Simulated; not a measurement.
# SnSi2Al2, HSE06: a self-consistent calculation at fixed positions

Program: an electronic-structure code (development build), plane waves with its own PAW datasets. The cell is a known structure type with other elements put in, then strained and with its atoms displaced. It was generated, and needn't be a real material.

## Input

Lengths are in Å, energies in eV and positions fractional. Keys for the starting density, mixing and convergence are left out.

```yaml
crystal:
  lattice:
    - [1.970626, 3.277774, 0.016136]
    - [-2.102858, 3.354119, -0.035524]
    - [0.089737, -0.019444, 7.026396]
  atoms:
    - { symbol: Sn, position: [0.984298, 0.000784, 0.994891] }
    - { symbol: Si, position: [0.340572, 0.335924, 0.270394] }
    - { symbol: Si, position: [0.669991, 0.671689, 0.728334] }
    - { symbol: Al, position: [0.321911, 0.345074, 0.63754] }
    - { symbol: Al, position: [0.671137, 0.662852, 0.36602] }
kpoints:
  mp_grid: { grid: [4, 3, 2], shift: [0, 0, 0] }
magnetization:
  spin_polarized: false
scf:
  occupations: { method: gaussian, width: 0.1385 }
hamiltonian:
  pseudopotentials: { kind: paw }
  xc: hse06
basis:
  ecutwfc: 420
```

## Result

The hybrid ran on the mesh above. Its free energy and density were then corrected to a 5×5×3 mesh, by adding the change that a PBE run showed between the two meshes.

- Free energy: -8375.1560 eV per cell, -1675.0312 eV per atom (its zero depends on the PAW datasets)
- Valence electrons: 28
- k-points at the start of the run: 14
- Spin: not polarised

Electrons near each atom are the smooth valence density's integral over a sphere (radii in Å: Sn 1.40, Si 1.40, Al 1.40). The spheres may overlap, only waves up to 11 Å⁻¹ are summed, and the values aren't ionic charges.

| Atom | Electrons |
|---|---|
| Sn 1 | 12.11 |
| Si 2 | 3.62 |
| Si 3 | 3.66 |
| Al 4 | 2.40 |
| Al 5 | 2.40 |

Long-wave Fourier components of the smooth valence density, as its integral over the cell times exp(-iG·r), in electrons:

| h k l | d, Å | Re | Im |
|---|---|---|---|
| 0 0 1 | 7.025 | 8.58 | 0.41 |
| 0 1 0 | 3.530 | 6.55 | 0.02 |
| 0 0 2 | 3.512 | 5.71 | 0.58 |
| 1 0 0 | 3.410 | 6.63 | 0.93 |
| 1 1 0 | 3.314 | 6.63 | 0.90 |
| 0 1 -1 | 3.186 | 10.7 | -0.38 |
| 0 1 1 | 3.123 | 7.60 | 0.22 |
| 1 0 1 | 3.091 | 7.45 | 1.16 |
| 1 0 -1 | 3.046 | 9.95 | 0.44 |
| 1 1 -1 | 3.003 | 7.33 | 0.63 |
| 1 1 1 | 2.992 | 9.77 | 0.89 |
| 0 1 -2 | 2.521 | 7.41 | -0.49 |
| 1 0 2 | 2.470 | 7.26 | 1.06 |
| 0 1 2 | 2.460 | 7.36 | 0.39 |

This state isn't known to be the ground state.
